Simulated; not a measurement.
# ZnSnIr, a composed functional: a self-consistent calculation at fixed positions

Program: an electronic-structure code (development build), plane waves with its own PAW datasets. The cell is a known structure type with other elements put in, then strained and with its atoms displaced. It was generated, and needn't be a real material.

## Input

Lengths are in Å, energies in eV and positions fractional. Keys for the starting density, mixing and convergence are left out.

```yaml
crystal:
  lattice:
    - [-0.07303, 2.946841, 2.993179]
    - [3.075857, -0.115328, 3.035478]
    - [3.140369, 3.053652, -0.17984]
  atoms:
    - { symbol: Zn, position: [0.995793, 0.98734, 0.036654] }
    - { symbol: Sn, position: [0.248692, 0.265561, 0.250186] }
    - { symbol: Ir, position: [0.508511, 0.49134, 0.471515] }
kpoints:
  mp_grid: { grid: [5, 5, 5], shift: [0.0, 0.0, 0.0] }
magnetization:
  spin_polarized: false
scf:
  occupations: { method: methfessel_paxton, width: 0.0496 }
  lower_state_search: "off"
hamiltonian:
  pseudopotentials: { kind: paw }
  xc: { exchange: slater, correlation: lda }
basis:
  ecutwfc: 420
```

## Result

- Free energy: -20787.7916 eV per cell, -6929.2639 eV per atom (its zero depends on the PAW datasets)
- Energy extrapolated to zero smearing: -20787.7915 eV per cell
- Valence electrons: 43
- k-points at the start of the run: 63
- Spin: not polarised

Electrons near each atom are the smooth valence density's integral over a sphere (radii in Å: Zn 1.40, Sn 1.40, Ir 1.40). The spheres may overlap, only waves up to 11 Å⁻¹ are summed, and the values aren't ionic charges.

| Atom | Electrons |
|---|---|
| Zn 1 | 11.27 |
| Sn 2 | 12.65 |
| Ir 3 | 15.96 |

Long-wave Fourier components of the smooth valence density, as its integral over the cell times exp(-iG·r), in electrons:

| h k l | d, Å | Re | Im |
|---|---|---|---|
| 0 0 1 | 3.716 | -2.64 | -13.8 |
| 0 1 0 | 3.617 | -3.40 | -9.23 |
| 1 0 0 | 3.546 | -2.30 | -8.37 |
| 1 1 1 | 3.438 | -1.33 | 5.80 |
| 0 1 1 | 3.142 | 10.2 | 2.00 |
| 1 1 0 | 3.096 | 10.4 | 1.68 |
| 1 0 1 | 3.052 | 10.1 | -0.49 |
| 0 1 -1 | 2.256 | 19.6 | 0.69 |
| 1 0 -1 | 2.256 | 19.6 | 0.23 |
| 1 -1 0 | 2.195 | 19.3 | -0.46 |
| 1 1 2 | 2.184 | 18.4 | -0.58 |
| 1 2 1 | 2.158 | 18.7 | 0.13 |
| 2 1 1 | 2.099 | 18.3 | -0.32 |
| 1 1 -1 | 1.928 | 0.17 | -1.90 |

This state isn't known to be the ground state.
